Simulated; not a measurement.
# Th2Mg4, a composed functional: a self-consistent calculation at fixed positions

Program: an electronic-structure code (development build), plane waves with its own PAW datasets. The cell is strained, with displaced atoms. It was generated, and needn't be a real material.

## Input

Lengths are in Å, energies in eV and positions fractional. Keys for the starting density, mixing and convergence are left out.

```yaml
crystal:
  lattice:
    - [0.225177, 4.485016, 4.3502]
    - [4.455286, 0.279342, 4.296035]
    - [4.580478, 4.556043, 0.15415]
  atoms:
    - { symbol: Th, position: [0.994263, 0.004823, 0.008901] }
    - { symbol: Th, position: [0.246058, 0.224678, 0.249324] }
    - { symbol: Mg, position: [0.601881, 0.610128, 0.636553] }
    - { symbol: Mg, position: [0.089203, 0.652737, 0.641951] }
    - { symbol: Mg, position: [0.627351, 0.642398, 0.122005] }
    - { symbol: Mg, position: [0.616134, 0.134949, 0.630789] }
kpoints:
  mp_grid: { grid: [4, 4, 4], shift: [0.5, 0.0, 0.5] }
magnetization:
  spin_polarized: false
scf:
  occupations: { method: fermi_dirac }
  lower_state_search: "off"
hamiltonian:
  pseudopotentials: { kind: paw }
  xc: { exchange: slater, correlation: pbe }
basis:
  ecutwfc: 420
```

## Result

- Free energy: -33088.9163 eV per cell, -5514.8194 eV per atom (its zero depends on the PAW datasets)
- Energy extrapolated to zero smearing: -33088.8038 eV per cell
- Valence electrons: 64
- k-points at the start of the run: 32
- Spin: not polarised

Electrons near each atom are the smooth valence density's integral over a sphere (radii in Å: Th 1.40, Mg 1.40). The spheres may overlap, only waves up to 11 Å⁻¹ are summed, and the values aren't ionic charges.

| Atom | Electrons |
|---|---|
| Th 1 | 8.42 |
| Th 2 | 8.44 |
| Mg 3 | 8.95 |
| Mg 4 | 8.97 |
| Mg 5 | 8.96 |
| Mg 6 | 8.96 |

Long-wave Fourier components of the smooth valence density, as its integral over the cell times exp(-iG·r), in electrons:

| h k l | d, Å | Re | Im |
|---|---|---|---|
| 1 1 1 | 5.264 | -8.13 | -2.59 |
| 0 0 1 | 5.018 | -2.94 | 5.38 |
| 1 0 0 | 4.922 | -4.19 | 5.09 |
| 0 1 0 | 4.838 | -2.47 | 5.06 |
| 0 1 1 | 4.394 | -0.49 | -1.47 |
| 1 0 1 | 4.367 | -0.26 | -0.37 |
| 1 1 0 | 4.242 | 0.68 | -0.89 |
| 1 1 2 | 3.227 | 8.30 | -1.44 |
| 2 1 1 | 3.117 | 8.19 | -3.40 |
| 1 2 1 | 3.083 | 7.38 | -3.24 |
| 1 0 -1 | 3.021 | 7.59 | 0.54 |
| 1 -1 0 | 2.982 | 7.73 | -2.79 |
| 0 1 -1 | 2.974 | 7.08 | 2.42 |
| 2 1 2 | 2.728 | 14.1 | -11.5 |

This state isn't known to be the ground state.
